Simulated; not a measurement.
# Mn2Cr4S8, r2SCAN: a self-consistent calculation at fixed positions

Program: an electronic-structure code (development build), plane waves with its own PAW datasets. The cell is a known structure type with other elements put in, at an estimated volume. It was generated, and needn't be a real material.

## Input

Lengths are in Å, energies in eV and positions fractional. Keys for the starting density, mixing and convergence are left out.

```yaml
crystal:
  lattice:
    - [0.0, 5.02442323, 5.02442323]
    - [5.02442323, 0.0, 5.02442323]
    - [5.02442323, 5.02442323, 0.0]
  atoms:
    - { symbol: Mn, position: [0.125, 0.125, 0.125] }
    - { symbol: Mn, position: [0.875, 0.875, 0.875] }
    - { symbol: Cr, position: [0.5, 0.5, 0.5] }
    - { symbol: Cr, position: [0.0, 0.5, 0.5] }
    - { symbol: Cr, position: [0.5, 0.5, 0.0] }
    - { symbol: Cr, position: [0.5, 0.0, 0.5] }
    - { symbol: S, position: [0.25958, 0.25958, 0.25958] }
    - { symbol: S, position: [0.27874, 0.74042, 0.74042] }
    - { symbol: S, position: [0.25958, 0.25958, 0.72126] }
    - { symbol: S, position: [0.74042, 0.27874, 0.74042] }
    - { symbol: S, position: [0.72126, 0.25958, 0.25958] }
    - { symbol: S, position: [0.74042, 0.74042, 0.74042] }
    - { symbol: S, position: [0.25958, 0.72126, 0.25958] }
    - { symbol: S, position: [0.74042, 0.74042, 0.27874] }
kpoints:
  mp_grid: { grid: [3, 3, 3], shift: [0.0, 0.0, 0.0] }
magnetization:
  spin_polarized: false
scf:
  occupations: { method: gaussian, width: 0.2087 }
  lower_state_search: "off"
hamiltonian:
  pseudopotentials: { kind: paw }
  xc: r2scan
basis:
  ecutwfc: 500
```

## Result

- Free energy: -28587.2286 eV per cell, -2041.9449 eV per atom (its zero depends on the PAW datasets)
- Energy extrapolated to zero smearing: -28586.9579 eV per cell
- Valence electrons: 134
- k-points at the start of the run: 4
- Spin: not polarised

Electrons near each atom are the smooth valence density's integral over a sphere (radii in Å: Mn 1.40, Cr 1.40, S 1.32). The spheres may overlap, only waves up to 11 Å⁻¹ are summed, and the values aren't ionic charges.

| Atom | Electrons |
|---|---|
| Mn 1 | 14.42 |
| Mn 2 | 14.42 |
| Cr 3 | 13.38 |
| Cr 4 | 13.38 |
| Cr 5 | 13.38 |
| Cr 6 | 13.38 |
| S 7 | 5.44 |
| S 8 | 5.44 |
| S 9 | 5.44 |
| S 10 | 5.44 |
| S 11 | 5.44 |
| S 12 | 5.44 |
| S 13 | 5.44 |
| S 14 | 5.44 |

Long-wave Fourier components of the smooth valence density, as its integral over the cell times exp(-iG·r), in electrons:

| h k l | d, Å | Re | Im |
|---|---|---|---|
| 0 0 1 | 5.802 | -9.22 | 0.00 |
| 0 1 0 | 5.802 | -9.22 | 0.00 |
| 1 0 0 | 5.802 | -9.22 | 0.00 |
| 1 1 1 | 5.802 | 9.22 | 0.00 |
| 0 1 -1 | 3.553 | 23.0 | 0.00 |
| 1 0 -1 | 3.553 | 23.0 | 0.00 |
| 1 1 2 | 3.553 | -23.0 | 0.00 |
| 1 2 1 | 3.553 | -23.0 | 0.00 |
| 1 -1 0 | 3.553 | 23.0 | 0.00 |
| 2 1 1 | 3.553 | -23.0 | 0.00 |
| 0 1 2 | 3.030 | -32.9 | 0.00 |
| 0 2 1 | 3.030 | -32.9 | 0.00 |
| 1 0 2 | 3.030 | -32.9 | 0.00 |
| 1 1 -1 | 3.030 | 32.9 | 0.00 |

This state isn't known to be the ground state.
